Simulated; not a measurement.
# Au2K2F2, PBE: a self-consistent calculation at fixed positions

Program: an electronic-structure code (development build), plane waves with its own PAW datasets. The cell is a known structure type with other elements put in, at an estimated volume. It was generated, and needn't be a real material.

## Input

Lengths are in Å, energies in eV and positions fractional. Keys for the starting density, mixing and convergence are left out.

```yaml
crystal:
  lattice:
    - [2.114148, 3.661807, 0.0]
    - [-2.114148, 3.661807, 0.0]
    - [0.0, 0.0, 8.867952]
  atoms:
    - { symbol: Au, position: [0.3333, 0.3334, 0.25] }
    - { symbol: Au, position: [0.6666, 0.6667, 0.75] }
    - { symbol: K, position: [0.0, 0.0, 0.0] }
    - { symbol: K, position: [0.0, 0.0, 0.5] }
    - { symbol: F, position: [0.3333, 0.3334, 0.75] }
    - { symbol: F, position: [0.6666, 0.6667, 0.25] }
kpoints:
  mp_grid: { grid: [5, 5, 2], shift: [0.0, 0.0, 0.5] }
magnetization:
  spin_polarized: false
scf:
  occupations: { method: fermi_dirac }
  lower_state_search: "off"
hamiltonian:
  pseudopotentials: { kind: paw }
  xc: pbe
basis:
  ecutwfc: 420
```

## Result

- Free energy: -30990.0746 eV per cell, -5165.0124 eV per atom (its zero depends on the PAW datasets)
- Energy extrapolated to zero smearing: -30990.0283 eV per cell
- Valence electrons: 70
- k-points at the start of the run: 9
- Spin: not polarised

Electrons near each atom are the smooth valence density's integral over a sphere (radii in Å: Au 1.40, K 1.40, F 0.96). The spheres may overlap, only waves up to 11 Å⁻¹ are summed, and the values aren't ionic charges.

| Atom | Electrons |
|---|---|
| Au 1 | 17.69 |
| Au 2 | 17.69 |
| K 3 | 7.84 |
| K 4 | 7.84 |
| F 5 | 6.59 |
| F 6 | 6.59 |

Long-wave Fourier components of the smooth valence density, as its integral over the cell times exp(-iG·r), in electrons:

| h k l | d, Å | Re | Im |
|---|---|---|---|
| 0 0 2 | 4.434 | -29.8 | 0.00 |
| 0 1 0 | 3.662 | -7.81 | 0.01 |
| 1 0 0 | 3.662 | -7.81 | -0.01 |
| 1 1 0 | 3.662 | -7.80 | 0.00 |
| 0 1 1 | 3.385 | -12.4 | 0.00 |
| 0 1 -1 | 3.385 | 12.4 | 0.00 |
| 1 0 1 | 3.385 | -12.4 | 0.00 |
| 1 0 -1 | 3.385 | 12.4 | 0.00 |
| 1 1 1 | 3.385 | 12.4 | 0.00 |
| 1 1 -1 | 3.385 | -12.4 | 0.00 |
| 0 1 2 | 2.823 | 25.9 | -0.01 |
| 0 1 -2 | 2.823 | 25.9 | -0.01 |
| 1 0 2 | 2.823 | 25.9 | 0.01 |
| 1 0 -2 | 2.823 | 25.9 | 0.01 |

This state isn't known to be the ground state.
